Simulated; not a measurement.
# Cd2Ti2O6, r2SCAN: a self-consistent calculation at fixed positions

Program: an electronic-structure code (development build), plane waves with its own PAW datasets. The cell matches entry 1010027 of the Crystallography Open Database, at 1.038 times its volume per atom.

## Input

Lengths are in Å, energies in eV and positions fractional. Keys for the starting density, mixing and convergence are left out.

```yaml
crystal:
  lattice:
    - [5.89234188, 0.0, 0.0]
    - [3.49662906, 4.7427075, 0.0]
    - [3.49662906, 1.76627504, 4.40153889]
  atoms:
    - { symbol: Cd, position: [0.342, 0.342, 0.342] }
    - { symbol: Cd, position: [0.658, 0.658, 0.658] }
    - { symbol: Ti, position: [0.156, 0.156, 0.156] }
    - { symbol: Ti, position: [0.844, 0.844, 0.844] }
    - { symbol: O, position: [0.54, 0.97, 0.26] }
    - { symbol: O, position: [0.26, 0.54, 0.97] }
    - { symbol: O, position: [0.97, 0.26, 0.54] }
    - { symbol: O, position: [0.46, 0.03, 0.74] }
    - { symbol: O, position: [0.74, 0.46, 0.03] }
    - { symbol: O, position: [0.03, 0.74, 0.46] }
kpoints:
  mp_grid: { grid: [4, 4, 4], shift: [0.0, 0.0, 0.0] }
magnetization:
  spin_polarized: true
scf:
  occupations: { method: gaussian, width: 0.1737 }
hamiltonian:
  pseudopotentials: { kind: paw }
  xc: r2scan
basis:
  ecutwfc: 500
```

## Result

- Free energy: -24957.4557 eV per cell, -2495.7456 eV per atom (its zero depends on the PAW datasets)
- Energy extrapolated to zero smearing: -24957.4557 eV per cell
- Valence electrons: 100
- k-points at the start of the run: 14
- Spin: collinear, with every site's spin moment under 0.01 μB

Electrons near each atom are the smooth valence density's integral over a sphere (radii in Å: Cd 1.40, Ti 1.40, O 0.95). The spheres may overlap, only waves up to 11 Å⁻¹ are summed, and the values aren't ionic charges.

| Atom | Electrons |
|---|---|
| Cd 1 | 19.52 |
| Cd 2 | 19.52 |
| Ti 3 | 10.69 |
| Ti 4 | 10.69 |
| O 5 | 5.71 |
| O 6 | 5.71 |
| O 7 | 5.71 |
| O 8 | 5.71 |
| O 9 | 5.71 |
| O 10 | 5.71 |

Long-wave Fourier components of the smooth valence density, as its integral over the cell times exp(-iG·r), in electrons:

| h k l | d, Å | Re | Im |
|---|---|---|---|
| 1 1 1 | 5.031 | 19.0 | 0.00 |
| 0 0 1 | 4.402 | -8.35 | 0.00 |
| 0 1 0 | 4.402 | -8.35 | 0.00 |
| 1 0 0 | 4.402 | -8.35 | 0.00 |
| 0 1 1 | 3.929 | -24.7 | 0.00 |
| 1 0 1 | 3.929 | -24.7 | 0.00 |
| 1 1 0 | 3.929 | -24.7 | 0.00 |
| 1 1 2 | 2.918 | -22.7 | 0.00 |
| 2 1 1 | 2.918 | -22.7 | 0.00 |
| 1 2 1 | 2.918 | -22.7 | 0.00 |
| 0 1 -1 | 2.657 | 26.5 | 0.00 |
| 1 0 -1 | 2.657 | 26.5 | 0.00 |
| 1 -1 0 | 2.657 | 26.5 | 0.00 |
| 2 1 2 | 2.524 | -4.22 | 0.00 |

This state isn't known to be the ground state.
